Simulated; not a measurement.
# CsI3Sn, PBE: a self-consistent calculation at fixed positions

Program: an electronic-structure code (development build), plane waves with its own PAW datasets. The cell matches entry 4117957 of the Crystallography Open Database, at 0.991 times its volume per atom.

## Input

Lengths are in Å, energies in eV and positions fractional. Keys for the starting density, mixing and convergence are left out.

```yaml
crystal:
  lattice:
    - [6.185972, 0.0, 0.0]
    - [0.0, 6.185972, 0.0]
    - [0.0, 0.0, 6.185972]
  atoms:
    - { symbol: Cs, position: [0.0, 0.0, 0.0] }
    - { symbol: I, position: [0.0, 0.5, 0.5] }
    - { symbol: I, position: [0.5, 0.0, 0.5] }
    - { symbol: I, position: [0.5, 0.5, 0.0] }
    - { symbol: Sn, position: [0.5, 0.5, 0.5] }
kpoints:
  mp_grid: { grid: [3, 3, 3], shift: [0.5, 0.5, 0.5] }
magnetization:
  spin_polarized: false
scf:
  occupations: { method: gaussian, width: 0.0144 }
  lower_state_search: "off"
hamiltonian:
  pseudopotentials: { kind: paw }
  xc: pbe
basis:
  ecutwfc: 420
```

## Result

- Free energy: -34238.2259 eV per cell, -6847.6452 eV per atom (its zero depends on the PAW datasets)
- Energy extrapolated to zero smearing: -34238.2259 eV per cell
- Valence electrons: 74
- k-points at the start of the run: 4
- Spin: not polarised

Electrons near each atom are the smooth valence density's integral over a sphere (radii in Å: Cs 1.40, I 1.40, Sn 1.40). The spheres may overlap, only waves up to 11 Å⁻¹ are summed, and the values aren't ionic charges.

| Atom | Electrons |
|---|---|
| Cs 1 | 6.66 |
| I 2 | 15.11 |
| I 3 | 15.11 |
| I 4 | 15.11 |
| Sn 5 | 12.00 |

Long-wave Fourier components of the smooth valence density, as its integral over the cell times exp(-iG·r), in electrons:

| h k l | d, Å | Re | Im |
|---|---|---|---|
| 0 0 1 | 6.186 | -20.1 | 0.00 |
| 0 1 0 | 6.186 | -20.1 | 0.00 |
| 1 0 0 | 6.186 | -20.1 | 0.00 |
| 0 1 1 | 4.374 | 2.32 | 0.00 |
| 0 1 -1 | 4.374 | 2.32 | 0.00 |
| 1 0 1 | 4.374 | 2.32 | 0.00 |
| 1 0 -1 | 4.374 | 2.32 | 0.00 |
| 1 1 0 | 4.374 | 2.32 | 0.00 |
| 1 -1 0 | 4.374 | 2.32 | 0.00 |
| 1 1 1 | 3.571 | 29.6 | 0.00 |
| 1 1 -1 | 3.571 | 29.6 | 0.00 |
| 1 -1 1 | 3.571 | 29.6 | 0.00 |
| 1 -1 -1 | 3.571 | 29.6 | 0.00 |
| 0 0 2 | 3.093 | 42.6 | 0.00 |

This state isn't known to be the ground state.
